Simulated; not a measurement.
# Yb4Ge8Ni4, PBE: a self-consistent calculation at fixed positions

Program: an electronic-structure code (development build), plane waves with its own PAW datasets. The cell is a known structure type with other elements put in, then strained and with its atoms displaced. It was generated, and needn't be a real material.

## Input

Lengths are in Å, energies in eV and positions fractional. Keys for the starting density, mixing and convergence are left out.

```yaml
crystal:
  lattice:
    - [0.007078, 8.839433, 0.00341]
    - [4.191323, 0.003336, 0.018904]
    - [2.063584, 4.418356, -7.800753]
  atoms:
    - { symbol: Yb, position: [0.714011, 0.173048, 0.589002] }
    - { symbol: Yb, position: [0.277884, 0.772452, 0.435779] }
    - { symbol: Yb, position: [0.281288, 0.947634, 0.032989] }
    - { symbol: Yb, position: [0.753178, 0.994522, 0.976546] }
    - { symbol: Ge, position: [0.897328, 0.392231, 0.171111] }
    - { symbol: Ge, position: [0.105084, 0.583372, 0.804415] }
    - { symbol: Ge, position: [0.561619, 0.569863, 0.835711] }
    - { symbol: Ge, position: [0.430982, 0.406289, 0.141185] }
    - { symbol: Ge, position: [0.36734, 0.224924, 0.628523] }
    - { symbol: Ge, position: [0.036505, 0.211468, 0.606356] }
    - { symbol: Ge, position: [0.654613, 0.85236, 0.392927] }
    - { symbol: Ge, position: [0.957304, 0.812762, 0.383759] }
    - { symbol: Ni, position: [0.563614, 0.32969, 0.314317] }
    - { symbol: Ni, position: [0.098896, 0.29681, 0.304992] }
    - { symbol: Ni, position: [0.427457, 0.662569, 0.678984] }
    - { symbol: Ni, position: [0.89528, 0.662784, 0.677724] }
kpoints:
  mp_grid: { grid: [3, 5, 3], shift: [0.5, 0.5, 0.0] }
magnetization:
  spin_polarized: false
scf:
  occupations: { method: fermi_dirac }
  lower_state_search: "off"
hamiltonian:
  pseudopotentials: { kind: paw }
  xc: pbe
basis:
  ecutwfc: 420
```

## Result

- Free energy: -112905.9013 eV per cell, -7056.6188 eV per atom (its zero depends on the PAW datasets)
- Energy extrapolated to zero smearing: -112905.6468 eV per cell
- Valence electrons: 280
- k-points at the start of the run: 23
- Spin: not polarised

Electrons near each atom are the smooth valence density's integral over a sphere (radii in Å: Yb 1.40, Ge 1.40, Ni 1.38). The spheres may overlap, only waves up to 11 Å⁻¹ are summed, and the values aren't ionic charges.

| Atom | Electrons |
|---|---|
| Yb 1 | 22.24 |
| Yb 2 | 22.17 |
| Yb 3 | 22.03 |
| Yb 4 | 21.92 |
| Ge 5 | 12.78 |
| Ge 6 | 12.82 |
| Ge 7 | 13.28 |
| Ge 8 | 13.20 |
| Ge 9 | 13.30 |
| Ge 10 | 13.19 |
| Ge 11 | 13.20 |
| Ge 12 | 13.32 |
| Ni 13 | 17.82 |
| Ni 14 | 17.93 |
| Ni 15 | 18.22 |
| Ni 16 | 17.92 |

Long-wave Fourier components of the smooth valence density, as the integral over the cell of the density times exp(-iG·r), in electrons:

| h k l | d, Å | Re | Im |
|---|---|---|---|
| 0 0 1 | 7.812 | -36.9 | 3.32 |
| 1 0 0 | 7.696 | -10.6 | 0.71 |
| 1 0 1 | 7.691 | -16.8 | -3.44 |
| 1 0 -1 | 4.489 | 3.24 | 2.92 |
| 1 0 2 | 4.486 | -8.65 | 2.63 |
| 2 0 1 | 4.420 | -31.4 | 8.63 |
| 0 1 0 | 4.057 | -1.60 | 1.33 |
| 0 1 1 | 4.039 | -17.8 | -6.74 |
| 0 0 2 | 3.906 | -1.05 | -12.0 |
| 2 0 0 | 3.848 | -6.76 | 9.62 |
| 2 0 2 | 3.845 | -9.16 | 11.9 |
| 1 1 1 | 3.789 | -15.0 | -8.88 |
| 1 -1 0 | 3.785 | -13.3 | 10.8 |
| 1 1 0 | 3.421 | 19.2 | 10.6 |

This state isn't known to be the ground state. Spin polarisation was switched off, and a magnetic state may lie much lower.
